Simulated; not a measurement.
# TeV3O6, a composed functional: a self-consistent calculation at fixed positions

Program: an electronic-structure code (development build), plane waves with its own PAW datasets. The cell is a known structure type with other elements put in, at an estimated volume. It was generated, and needn't be a real material.

## Input

Lengths are in Å, energies in eV and positions fractional. Keys for the starting density, mixing and convergence are left out.

```yaml
crystal:
  lattice:
    - [5.30449265, 0.0, 0.0]
    - [-2.65224633, 4.59382774, 0.0]
    - [-2.65224633, 1.53127625, 4.76603853]
  atoms:
    - { symbol: Te, position: [0.148, 0.852, 0.444] }
    - { symbol: V, position: [0.648, 0.352, 0.944] }
    - { symbol: V, position: [0.352, 0.648, 0.056] }
    - { symbol: O, position: [0.444, 0.25, 0.25] }
    - { symbol: O, position: [0.75, 0.944, 0.25] }
    - { symbol: O, position: [0.056, 0.556, 0.25] }
    - { symbol: V, position: [0.852, 0.148, 0.556] }
    - { symbol: O, position: [0.556, 0.75, 0.75] }
    - { symbol: O, position: [0.25, 0.056, 0.75] }
    - { symbol: O, position: [0.944, 0.444, 0.75] }
kpoints:
  mp_grid: { grid: [4, 4, 4], shift: [0.0, 0.0, 0.5] }
magnetization:
  spin_polarized: false
scf:
  occupations: { method: fermi_dirac }
  lower_state_search: "off"
hamiltonian:
  pseudopotentials: { kind: paw }
  xc:
    exchange: { pbe: { weight: 1.0, kappa: 1.006, mu: 0.1422 } }
    correlation: { pbe: { weight: 1.0, beta: 0.0494 } }
basis:
  ecutwfc: 420
```

## Result

- Free energy: -18968.8923 eV per cell, -1896.8892 eV per atom (its zero depends on the PAW datasets)
- Energy extrapolated to zero smearing: -18968.6783 eV per cell
- Valence electrons: 91
- k-points at the start of the run: 12
- Spin: not polarised

Electrons near each atom are the smooth valence density's integral over a sphere (radii in Å: Te 1.40, V 1.40, O 0.95). The spheres may overlap, only waves up to 11 Å⁻¹ are summed, and the values aren't ionic charges.

| Atom | Electrons |
|---|---|
| Te 1 | 14.34 |
| V 2 | 12.30 |
| V 3 | 12.34 |
| O 4 | 5.69 |
| O 5 | 5.69 |
| O 6 | 5.69 |
| V 7 | 12.35 |
| O 8 | 5.67 |
| O 9 | 5.67 |
| O 10 | 5.67 |

Long-wave Fourier components of the smooth valence density, as its integral over the cell times exp(-iG·r), in electrons:

| h k l | d, Å | Re | Im |
|---|---|---|---|
| 0 0 1 | 4.766 | -1.68 | -0.59 |
| 0 1 0 | 4.374 | 0.97 | 1.31 |
| 1 0 0 | 4.374 | 0.97 | -1.31 |
| 1 -1 -1 | 4.374 | 0.97 | 1.31 |
| 0 1 1 | 3.865 | -14.5 | -1.34 |
| 1 0 -1 | 3.865 | -14.5 | 1.34 |
| 1 -1 0 | 3.865 | -14.5 | -1.34 |
| 0 1 -1 | 2.821 | -24.5 | -0.45 |
| 1 0 1 | 2.821 | -24.5 | 0.45 |
| 1 -1 -2 | 2.821 | -24.5 | -0.45 |
| 2 -1 -1 | 2.652 | 19.1 | -0.02 |
| 1 1 0 | 2.652 | 19.1 | 0.02 |
| 1 -2 -1 | 2.652 | 19.1 | 0.02 |
| 1 0 -2 | 2.428 | -0.06 | -0.57 |

This state isn't known to be the ground state.
